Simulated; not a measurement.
# PtSe2, a composed functional: a self-consistent calculation at fixed positions

Program: an electronic-structure code (development build), plane waves with its own PAW datasets. The cell is a known structure type with other elements put in, then strained and with its atoms displaced. It was generated, and needn't be a real material.

## Input

Lengths are in Å, energies in eV and positions fractional. Keys for the starting density, mixing and convergence are left out.

```yaml
crystal:
  lattice:
    - [1.896824, 3.233297, 0.120419]
    - [-1.784756, 3.168595, 0.083167]
    - [0.052977, 0.167155, 5.426192]
  atoms:
    - { symbol: Pt, position: [0.953678, 0.034429, 0.027164] }
    - { symbol: Se, position: [0.379929, 0.290059, 0.268131] }
    - { symbol: Se, position: [0.628678, 0.664725, 0.715216] }
kpoints:
  mp_grid: { grid: [6, 6, 4], shift: [0.0, 0.0, 0.0] }
magnetization:
  spin_polarized: false
scf:
  occupations: { method: gaussian, width: 0.0266 }
  lower_state_search: "off"
hamiltonian:
  pseudopotentials: { kind: paw }
  xc: { exchange: { slater: 0.44, rpw86: 0.56 }, correlation: lyp }
basis:
  ecutwfc: 420
```

## Result

- Free energy: -23256.3983 eV per cell, -7752.1328 eV per atom (its zero depends on the PAW datasets)
- Energy extrapolated to zero smearing: -23256.3981 eV per cell
- Valence electrons: 50
- k-points at the start of the run: 76
- Spin: not polarised

Electrons near each atom are the smooth valence density's integral over a sphere (radii in Å: Pt 1.40, Se 1.40). The spheres may overlap, only waves up to 11 Å⁻¹ are summed, and the values aren't ionic charges.

| Atom | Electrons |
|---|---|
| Pt 1 | 17.09 |
| Se 2 | 15.19 |
| Se 3 | 14.87 |

Long-wave Fourier components of the smooth valence density, as its integral over the cell times exp(-iG·r), in electrons:

| h k l | d, Å | Re | Im |
|---|---|---|---|
| 0 0 1 | 5.417 | 10.3 | -2.77 |
| 1 0 0 | 3.237 | -5.01 | 3.76 |
| 1 1 0 | 3.195 | 2.92 | -0.11 |
| 0 1 0 | 3.143 | 2.50 | -3.61 |
| 1 0 1 | 2.838 | -1.90 | 0.95 |
| 1 1 1 | 2.830 | 30.2 | 2.37 |
| 0 1 1 | 2.736 | -7.84 | -7.09 |
| 1 0 -1 | 2.722 | 25.2 | 3.14 |
| 0 0 2 | 2.709 | -9.85 | -5.32 |
| 0 1 -1 | 2.701 | 29.3 | 1.32 |
| 1 1 -1 | 2.680 | -7.68 | 1.29 |
| 1 1 2 | 2.132 | 7.70 | -1.71 |
| 1 0 2 | 2.128 | 22.0 | 0.80 |
| 0 1 2 | 2.067 | 16.0 | -0.99 |

This state isn't known to be the ground state.
